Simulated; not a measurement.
# TeCl2, HSE06: a self-consistent calculation at fixed positions

Program: an electronic-structure code (development build), plane waves with its own PAW datasets. The cell is a known structure type with other elements put in, at an estimated volume. It was generated, and needn't be a real material.

## Input

Lengths are in Å, energies in eV and positions fractional. Keys for the starting density, mixing and convergence are left out.

```yaml
crystal:
  lattice:
    - [3.888097, 0.0, 0.0]
    - [-1.944048, 3.367193, 0.0]
    - [0.0, -2.244792, 6.339241]
  atoms:
    - { symbol: Te, position: [0.0, 0.0, 0.0] }
    - { symbol: Cl, position: [0.25, 0.5, 0.75] }
    - { symbol: Cl, position: [0.75, 0.5, 0.25] }
kpoints:
  mp_grid: { grid: [3, 4, 2], shift: [0, 0, 0] }
magnetization:
  spin_polarized: false
scf:
  occupations: { method: fermi_dirac }
hamiltonian:
  pseudopotentials: { kind: paw }
  xc: hse06
basis:
  ecutwfc: 420
```

## Result

The hybrid ran on the mesh above. Its free energy and density were then corrected to a 5×6×3 mesh, by adding the change that a PBE run showed between the two meshes.

- Free energy: -9143.0716 eV per cell, -3047.6905 eV per atom (its zero depends on the PAW datasets)
- Valence electrons: 30
- k-points at the start of the run: 14
- Spin: not polarised

Electrons near each atom are the smooth valence density's integral over a sphere (radii in Å: Te 1.40, Cl 1.28). The spheres may overlap, only waves up to 11 Å⁻¹ are summed, and the values aren't ionic charges.

| Atom | Electrons |
|---|---|
| Te 1 | 13.83 |
| Cl 2 | 6.16 |
| Cl 3 | 6.16 |

Long-wave Fourier components of the smooth valence density, as the integral over the cell of the density times exp(-iG·r), in electrons:

| h k l | d, Å | Re | Im |
|---|---|---|---|
| 0 0 1 | 6.339 | 13.7 | 0.00 |
| 0 1 -1 | 3.316 | 10.0 | 0.00 |
| 1 0 0 | 3.316 | 10.0 | 0.00 |
| 1 -1 0 | 3.316 | 10.0 | 0.00 |
| 1 0 -1 | 3.174 | 2.27 | 0.00 |
| 1 -1 1 | 3.174 | 2.24 | 0.00 |
| 0 1 0 | 3.174 | 2.25 | 0.00 |
| 0 0 2 | 3.170 | 2.26 | 0.00 |
| 1 0 1 | 2.748 | 14.6 | 0.00 |
| 0 1 -2 | 2.748 | 14.7 | 0.00 |
| 1 -1 -1 | 2.748 | 14.6 | 0.00 |
| 1 0 -2 | 2.521 | 7.80 | 0.00 |
| 1 -1 2 | 2.521 | 7.77 | 0.00 |
| 0 1 1 | 2.521 | 7.77 | 0.00 |

This state isn't known to be the ground state.
